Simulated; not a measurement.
# Cu2Se4BFeF6AgGa, r2SCAN: a self-consistent calculation at fixed positions

Program: an electronic-structure code (development build), plane waves with its own PAW datasets. The cell is a stack of two films. It was generated, and needn't be a real material.

## Input

Lengths are in Å, energies in eV and positions fractional. Keys for the starting density, mixing and convergence are left out.

```yaml
crystal:
  lattice:
    - [5.568198, 0.058073, -0.0371]
    - [0.087498, 5.296205, 0.01332]
    - [-0.068152, 0.025846, 10.059385]
  atoms:
    - { symbol: Cu, position: [0.38499, 0.01641, 0.209625] }
    - { symbol: Cu, position: [0.885741, 0.511297, 0.204294] }
    - { symbol: Se, position: [0.639379, 0.763053, 0.069618] }
    - { symbol: Se, position: [0.639924, 0.257609, 0.344629] }
    - { symbol: Se, position: [0.125906, 0.255226, 0.070125] }
    - { symbol: Se, position: [0.125933, 0.774941, 0.343408] }
    - { symbol: B, position: [0.39029, 0.505433, 0.48454] }
    - { symbol: Fe, position: [0.875463, 0.017752, 0.483711] }
    - { symbol: F, position: [0.304851, 0.1229, 0.795241] }
    - { symbol: F, position: [0.719159, 0.486523, 0.908039] }
    - { symbol: F, position: [0.472256, 0.656499, 0.633871] }
    - { symbol: F, position: [0.965919, 0.447486, 0.682391] }
    - { symbol: F, position: [0.202468, 0.618486, 0.895895] }
    - { symbol: F, position: [0.824262, 0.004162, 0.803898] }
    - { symbol: Ag, position: [0.509239, 0.808368, 0.853027] }
    - { symbol: Ga, position: [0.010185, 0.316227, 0.849392] }
kpoints:
  mp_grid: { grid: [3, 4, 2], shift: [0.0, 0.0, 0.5] }
magnetization:
  spin_polarized: false
scf:
  occupations: { method: fermi_dirac, width: 0.0367 }
  lower_state_search: "off"
hamiltonian:
  pseudopotentials: { kind: paw }
  xc: r2scan
basis:
  ecutwfc: 500
```

## Result

- Free energy: -56061.8834 eV per cell, -3503.8677 eV per atom (its zero depends on the PAW datasets)
- Energy extrapolated to zero smearing: -56061.8583 eV per cell
- Valence electrons: 195
- k-points at the start of the run: 12
- Spin: not polarised

Electrons near each atom are the smooth valence density's integral over a sphere (radii in Å: Cu 1.40, Se 1.40, B 1.15, Fe 1.40, F 0.96, Ag 1.40, Ga 1.40). The spheres may overlap, only waves up to 11 Å⁻¹ are summed, and the values aren't ionic charges.

| Atom | Electrons |
|---|---|
| Cu 1 | 18.67 |
| Cu 2 | 18.72 |
| Se 3 | 15.08 |
| Se 4 | 15.13 |
| Se 5 | 15.08 |
| Se 6 | 15.06 |
| B 7 | 2.09 |
| Fe 8 | 15.20 |
| F 9 | 6.74 |
| F 10 | 6.76 |
| F 11 | 6.62 |
| F 12 | 6.72 |
| F 13 | 6.73 |
| F 14 | 6.71 |
| Ag 15 | 18.25 |
| Ga 16 | 12.77 |

Long-wave Fourier components of the smooth valence density, as its integral over the cell times exp(-iG·r), in electrons:

| h k l | d, Å | Re | Im |
|---|---|---|---|
| 0 0 1 | 10.059 | 28.9 | -18.8 |
| 1 0 0 | 5.566 | 6.46 | 10.4 |
| 0 1 0 | 5.295 | 5.41 | 5.16 |
| 0 0 2 | 5.029 | -25.8 | 24.2 |
| 1 0 -1 | 4.898 | -9.99 | -3.23 |
| 1 0 1 | 4.842 | -6.46 | -10.6 |
| 0 1 1 | 4.696 | -16.6 | -2.34 |
| 0 1 -1 | 4.675 | -7.61 | 9.49 |
| 1 1 0 | 3.889 | -23.7 | -38.0 |
| 1 -1 0 | 3.786 | -23.0 | 13.4 |
| 1 0 -2 | 3.757 | 6.90 | 9.86 |
| 1 0 2 | 3.707 | 3.36 | 8.45 |
| 0 1 2 | 3.656 | 0.71 | 12.7 |
| 0 1 -2 | 3.637 | 3.92 | -5.71 |

This state isn't known to be the ground state.
